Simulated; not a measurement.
# PbTiO3, r2SCAN: a self-consistent calculation at fixed positions

Program: an electronic-structure code (development build), plane waves with its own PAW datasets. The cell matches entry 9011191 of the Crystallography Open Database, at 0.973 times its volume per atom.

## Input

Lengths are in Å, energies in eV and positions fractional. Keys for the starting density, mixing and convergence are left out.

```yaml
crystal:
  lattice:
    - [3.8630464, 0.0, 0.0]
    - [0.0, 3.8630464, 0.0]
    - [0.0, 0.0, 4.12857511]
  atoms:
    - { symbol: Pb, position: [0.0, 0.0, 0.0] }
    - { symbol: Ti, position: [0.5, 0.5, 0.541] }
    - { symbol: O, position: [0.5, 0.5, 0.1148] }
    - { symbol: O, position: [0.5, 0.0, 0.6208] }
    - { symbol: O, position: [0.0, 0.5, 0.6208] }
kpoints:
  mp_grid: { grid: [5, 5, 4], shift: [0.0, 0.0, 0.5] }
magnetization:
  spin_polarized: false
scf:
  occupations: { method: cold, width: 0.2424 }
  lower_state_search: "off"
hamiltonian:
  pseudopotentials: { kind: paw }
  xc: r2scan
basis:
  ecutwfc: 500
```

## Result

- Free energy: -16135.8623 eV per cell, -3227.1725 eV per atom (its zero depends on the PAW datasets)
- Energy extrapolated to zero smearing: -16135.8623 eV per cell
- Valence electrons: 44
- k-points at the start of the run: 12
- Spin: not polarised

Electrons near each atom are the smooth valence density's integral over a sphere (radii in Å: Pb 1.40, Ti 1.40, O 0.95). The spheres may overlap, only waves up to 11 Å⁻¹ are summed, and the values aren't ionic charges.

| Atom | Electrons |
|---|---|
| Pb 1 | 11.86 |
| Ti 2 | 12.13 |
| O 3 | 5.75 |
| O 4 | 5.77 |
| O 5 | 5.77 |

Long-wave Fourier components of the smooth valence density, as its integral over the cell times exp(-iG·r), in electrons:

| h k l | d, Å | Re | Im |
|---|---|---|---|
| 0 0 1 | 4.129 | -2.51 | 5.89 |
| 0 1 0 | 3.863 | -4.32 | 0.00 |
| 1 0 0 | 3.863 | -4.32 | 0.00 |
| 0 1 1 | 2.821 | 10.3 | 1.11 |
| 0 1 -1 | 2.821 | 10.3 | -1.11 |
| 1 0 1 | 2.821 | 10.3 | 1.11 |
| 1 0 -1 | 2.821 | 10.3 | -1.11 |
| 1 1 0 | 2.732 | 9.11 | 0.00 |
| 1 -1 0 | 2.732 | 9.11 | 0.00 |
| 1 1 1 | 2.278 | 7.85 | -5.97 |
| 1 1 -1 | 2.278 | 7.85 | 5.97 |
| 1 -1 1 | 2.278 | 7.85 | -5.97 |
| 1 -1 -1 | 2.278 | 7.85 | 5.97 |
| 0 0 2 | 2.064 | 9.56 | -12.0 |

This state isn't known to be the ground state.
